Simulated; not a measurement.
# P3Ag3Ca3, PBEsol: a self-consistent calculation at fixed positions

Program: an electronic-structure code (development build), plane waves with its own PAW datasets. The cell is strained, with displaced atoms. It was generated, and needn't be a real material.

## Input

Lengths are in Å, energies in eV and positions fractional. Keys for the starting density, mixing and convergence are left out.

```yaml
crystal:
  lattice:
    - [7.106492, 0.001138, -0.001215]
    - [-3.55226, 6.151354, 0.000266]
    - [-0.00072, -0.000234, 4.210128]
  atoms:
    - { symbol: P, position: [0.289371, 0.637758, 0.005055] }
    - { symbol: P, position: [0.682222, 0.316188, 0.038677] }
    - { symbol: Ag, position: [0.300478, 0.025377, 0.978501] }
    - { symbol: Ag, position: [0.760748, 0.711986, 0.031571] }
    - { symbol: Ag, position: [0.066343, 0.288043, 0.024599] }
    - { symbol: Ca, position: [0.612227, 0.014745, 0.484756] }
    - { symbol: Ca, position: [0.41505, 0.447794, 0.582664] }
    - { symbol: Ca, position: [0.062485, 0.599064, 0.563159] }
    - { symbol: P, position: [0.970211, 0.952611, 0.434939] }
kpoints:
  mp_grid: { grid: [3, 3, 4], shift: [0.0, 0.0, 0.5] }
magnetization:
  spin_polarized: false
scf:
  occupations: { method: fermi_dirac }
  lower_state_search: "off"
hamiltonian:
  pseudopotentials: { kind: paw }
  xc: pbesol
basis:
  ecutwfc: 420
```

## Result

- Free energy: -30172.4316 eV per cell, -3352.4924 eV per atom (its zero depends on the PAW datasets)
- Energy extrapolated to zero smearing: -30172.4304 eV per cell
- Valence electrons: 102
- k-points at the start of the run: 18
- Spin: not polarised

Electrons near each atom are the smooth valence density's integral over a sphere (radii in Å: P 1.39, Ag 1.40, Ca 1.40). The spheres may overlap, only waves up to 11 Å⁻¹ are summed, and the values aren't ionic charges.

| Atom | Electrons |
|---|---|
| P 1 | 4.95 |
| P 2 | 4.50 |
| Ag 3 | 18.09 |
| Ag 4 | 18.17 |
| Ag 5 | 18.30 |
| Ca 6 | 8.52 |
| Ca 7 | 8.55 |
| Ca 8 | 8.72 |
| P 9 | 4.45 |

Long-wave Fourier components of the smooth valence density, as the integral over the cell of the density times exp(-iG·r), in electrons:

| h k l | d, Å | Re | Im |
|---|---|---|---|
| 1 0 0 | 6.155 | 6.88 | -7.61 |
| 1 -1 0 | 6.153 | 8.74 | -0.79 |
| 0 1 0 | 6.152 | 1.95 | -0.73 |
| 0 0 1 | 4.210 | 28.6 | 0.29 |
| 2 -1 0 | 3.553 | -1.75 | 22.0 |
| 1 1 0 | 3.553 | -25.6 | -8.74 |
| 1 -2 0 | 3.552 | -21.7 | -20.1 |
| 1 0 -1 | 3.475 | 2.25 | -1.44 |
| 1 -1 -1 | 3.475 | 10.7 | -4.45 |
| 0 1 -1 | 3.475 | 5.91 | -1.04 |
| 1 0 1 | 3.474 | 16.7 | -8.12 |
| 0 1 1 | 3.474 | 6.33 | -7.40 |
| 1 -1 1 | 3.474 | 16.5 | -9.70 |
| 2 0 0 | 3.077 | -8.02 | -4.74 |

This state isn't known to be the ground state.
